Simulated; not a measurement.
# Ge4S4Bi2YIO4, a composed functional: a self-consistent calculation at fixed positions

Program: an electronic-structure code (development build), plane waves with its own PAW datasets. The cell is a stack of two films. It was generated, and needn't be a real material.

## Input

Lengths are in Å, energies in eV and positions fractional. Keys for the starting density, mixing and convergence are left out.

```yaml
crystal:
  lattice:
    - [3.717143, 0.005258, 0.016427]
    - [-0.013926, -9.811329, -0.005471]
    - [0.036655, 0.004609, 8.33656]
  atoms:
    - { symbol: Ge, position: [0.791437, 0.798961, 0.435823] }
    - { symbol: Ge, position: [0.320993, 0.578635, 0.332808] }
    - { symbol: Ge, position: [0.331742, 0.069282, 0.187332] }
    - { symbol: Ge, position: [0.833378, 0.325633, 0.072798] }
    - { symbol: S, position: [0.858042, 0.575153, 0.144232] }
    - { symbol: S, position: [0.337564, 0.866126, 0.142467] }
    - { symbol: S, position: [0.351255, 0.354306, 0.396662] }
    - { symbol: S, position: [0.817326, 0.057811, 0.414038] }
    - { symbol: Bi, position: [0.973791, 0.001519, 0.901426] }
    - { symbol: Bi, position: [0.936657, 0.545366, 0.879842] }
    - { symbol: "Y", position: [0.507572, 0.283741, 0.672409] }
    - { symbol: I, position: [0.487753, 0.778144, 0.664534] }
    - { symbol: O, position: [0.98482, 0.153255, 0.680008] }
    - { symbol: O, position: [0.526618, 0.133688, 0.887743] }
    - { symbol: O, position: [0.922445, 0.447496, 0.643225] }
    - { symbol: O, position: [0.473306, 0.448361, 0.891429] }
kpoints:
  mp_grid: { grid: [5, 2, 2], shift: [0.0, 0.5, 0.0] }
magnetization:
  spin_polarized: false
scf:
  occupations: { method: fermi_dirac }
  lower_state_search: "off"
hamiltonian:
  pseudopotentials: { kind: paw }
  xc: { exchange: r2scan, correlation: pbe }
basis:
  ecutwfc: 500
```

## Result

- Free energy: -59307.5513 eV per cell, -3706.7220 eV per atom (its zero depends on the PAW datasets)
- Energy extrapolated to zero smearing: -59307.5026 eV per cell
- Valence electrons: 162
- k-points at the start of the run: 10
- Spin: not polarised

Electrons near each atom are the smooth valence density's integral over a sphere (radii in Å: Ge 1.40, S 1.32, Bi 1.40, Y 1.40, I 1.40, O 0.95). The spheres may overlap, only waves up to 11 Å⁻¹ are summed, and the values aren't ionic charges.

| Atom | Electrons |
|---|---|
| Ge 1 | 13.01 |
| Ge 2 | 12.87 |
| Ge 3 | 13.10 |
| Ge 4 | 12.50 |
| S 5 | 5.71 |
| S 6 | 5.59 |
| S 7 | 5.37 |
| S 8 | 5.16 |
| Bi 9 | 12.70 |
| Bi 10 | 13.25 |
| Y 11 | 9.02 |
| I 12 | 15.35 |
| O 13 | 5.67 |
| O 14 | 5.69 |
| O 15 | 5.64 |
| O 16 | 5.80 |

Long-wave Fourier components of the smooth valence density, as its integral over the cell times exp(-iG·r), in electrons:

| h k l | d, Å | Re | Im |
|---|---|---|---|
| 0 1 0 | 9.811 | -3.71 | -1.49 |
| 0 0 1 | 8.336 | 6.89 | 7.41 |
| 0 1 -1 | 6.356 | -3.08 | -17.6 |
| 0 1 1 | 6.349 | 4.71 | -22.1 |
| 0 2 0 | 4.906 | 8.77 | -2.59 |
| 0 2 -1 | 4.230 | 33.6 | 1.89 |
| 0 2 1 | 4.226 | 19.7 | -14.0 |
| 0 0 2 | 4.168 | -6.66 | 4.53 |
| 0 1 -2 | 3.838 | 11.2 | 6.95 |
| 0 1 2 | 3.835 | -12.2 | -7.17 |
| 1 0 0 | 3.717 | -2.48 | 8.08 |
| 1 -1 0 | 3.479 | -3.14 | 0.79 |
| 1 1 0 | 3.473 | -2.12 | -7.99 |
| 1 0 1 | 3.406 | -1.11 | 4.53 |

This state isn't known to be the ground state.
